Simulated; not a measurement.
# RbAg4P3, r2SCAN: a self-consistent calculation at fixed positions

Program: an electronic-structure code (development build), plane waves with its own PAW datasets. The cell is a slab in vacuum. It was generated, and needn't be a real material.

## Input

Lengths are in Å, energies in eV and positions fractional. Keys for the starting density, mixing and convergence are left out.

```yaml
crystal:
  lattice:
    - [4.232619, 0.0, 0.0]
    - [0.077109, 10.784012, 0.0]
    - [0.0, 0.0, 19.55964446]
  atoms:
    - { symbol: Rb, position: [0.111418, 0.489538, 0.56543177] }
    - { symbol: Ag, position: [0.067251, 0.852665, 0.43456823] }
    - { symbol: Ag, position: [0.50266, 0.83368, 0.54770426] }
    - { symbol: Ag, position: [0.971175, 0.142292, 0.43785943] }
    - { symbol: Ag, position: [0.586674, 0.168767, 0.54096359] }
    - { symbol: P, position: [0.534018, 0.701249, 0.4502464] }
    - { symbol: P, position: [0.529456, 0.274773, 0.43878611] }
    - { symbol: P, position: [0.027833, 0.012939, 0.56163682] }
kpoints:
  mp_grid: { grid: [4, 2, 1], shift: [0.5, 0.0, 0.0] }
magnetization:
  spin_polarized: false
scf:
  occupations: { method: fermi_dirac }
  lower_state_search: "off"
hamiltonian:
  pseudopotentials: { kind: paw }
  xc: r2scan
efield:
  axis: 3
  dipole_correction: true
basis:
  ecutwfc: 500
```

## Result

- Free energy: -35965.2202 eV per cell, -4495.6525 eV per atom (its zero depends on the PAW datasets)
- Energy extrapolated to zero smearing: -35965.1001 eV per cell
- Valence electrons: 100
- k-points at the start of the run: 4
- Spin: not polarised

Electrons near each atom are the smooth valence density's integral over a sphere (radii in Å: Rb 1.40, Ag 1.40, P 1.39). The spheres may overlap, only waves up to 11 Å⁻¹ are summed, and the values aren't ionic charges.

| Atom | Electrons |
|---|---|
| Rb 1 | 7.43 |
| Ag 2 | 17.89 |
| Ag 3 | 18.00 |
| Ag 4 | 18.06 |
| Ag 5 | 18.15 |
| P 6 | 4.19 |
| P 7 | 4.36 |
| P 8 | 4.12 |

Long-wave Fourier components of the smooth valence density, as its integral over the cell times exp(-iG·r), in electrons:

| h k l | d, Å | Re | Im |
|---|---|---|---|
| 0 0 1 | 19.560 | -92.5 | -2.44 |
| 0 1 0 | 10.784 | 35.0 | -0.85 |
| 0 0 2 | 9.780 | 72.0 | 3.69 |
| 0 1 1 | 9.444 | -32.8 | -3.34 |
| 0 1 -1 | 9.444 | -32.4 | 5.24 |
| 0 1 2 | 7.244 | 26.3 | 6.12 |
| 0 1 -2 | 7.244 | 25.7 | -8.60 |
| 0 0 3 | 6.520 | -43.7 | -2.96 |
| 0 1 3 | 5.579 | -16.9 | -6.61 |
| 0 1 -3 | 5.579 | -16.3 | 10.0 |
| 0 2 0 | 5.392 | -21.4 | -0.78 |
| 0 2 1 | 5.198 | 19.5 | 5.67 |
| 0 2 -1 | 5.198 | 21.1 | -3.65 |
| 0 0 4 | 4.890 | 14.1 | 0.10 |

This state isn't known to be the ground state.
